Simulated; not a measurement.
# RbAlF4, PBE: a self-consistent calculation at fixed positions

Program: an electronic-structure code (development build), plane waves with its own PAW datasets. The cell is a slab in vacuum. It was generated, and needn't be a real material.

## Input

Lengths are in Å, energies in eV and positions fractional. Keys for the starting density, mixing and convergence are left out.

```yaml
crystal:
  lattice:
    - [3.640465, 0.0, 0.0]
    - [0.133501, 6.399937, 0.0]
    - [0.0, 0.0, 14.854944]
  atoms:
    - { symbol: Rb, position: [0.543, 0.501653, 0.175516] }
    - { symbol: Al, position: [0.022949, 0.985705, 0.055152] }
    - { symbol: F, position: [0.972493, 0.987454, 0.1814] }
    - { symbol: F, position: [0.526688, 0.98152, 0.055354] }
    - { symbol: F, position: [0.974384, 0.257333, 0.052087] }
    - { symbol: F, position: [0.00945, 0.73245, 0.052959] }
kpoints:
  mp_grid: { grid: [5, 3, 1], shift: [0.0, 0.5, 0.0] }
magnetization:
  spin_polarized: false
scf:
  occupations: { method: fermi_dirac }
  lower_state_search: "off"
hamiltonian:
  pseudopotentials: { kind: paw }
  xc: pbe
basis:
  ecutwfc: 420
```

## Result

- Free energy: -7045.0299 eV per cell, -1174.1716 eV per atom (its zero depends on the PAW datasets)
- Energy extrapolated to zero smearing: -7045.0299 eV per cell
- Valence electrons: 40
- k-points at the start of the run: 8
- Spin: not polarised

Electrons near each atom are the smooth valence density's integral over a sphere (radii in Å: Rb 1.40, Al 1.40, F 0.96). The spheres may overlap, only waves up to 11 Å⁻¹ are summed, and the values aren't ionic charges.

| Atom | Electrons |
|---|---|
| Rb 1 | 7.42 |
| Al 2 | 4.80 |
| F 3 | 6.71 |
| F 4 | 6.81 |
| F 5 | 6.75 |
| F 6 | 6.80 |

Long-wave Fourier components of the smooth valence density, as its integral over the cell times exp(-iG·r), in electrons:

| h k l | d, Å | Re | Im |
|---|---|---|---|
| 0 0 1 | 14.855 | 29.2 | -21.8 |
| 0 0 2 | 7.428 | 8.65 | -25.5 |
| 0 1 0 | 6.400 | 7.07 | 1.50 |
| 0 1 1 | 5.878 | 7.20 | -1.57 |
| 0 1 -1 | 5.878 | 5.40 | 3.68 |
| 0 0 3 | 4.952 | -1.59 | -14.9 |
| 0 1 2 | 4.848 | 5.39 | -4.08 |
| 0 1 -2 | 4.848 | 3.31 | 4.47 |
| 0 1 3 | 3.916 | 2.89 | -4.70 |
| 0 1 -3 | 3.916 | 1.75 | 4.22 |
| 0 0 4 | 3.714 | 1.81 | -7.44 |
| 1 0 0 | 3.640 | 7.75 | 3.94 |
| 1 0 1 | 3.535 | 9.21 | -0.71 |
| 1 0 -1 | 3.535 | 3.95 | 5.62 |

This state isn't known to be the ground state.
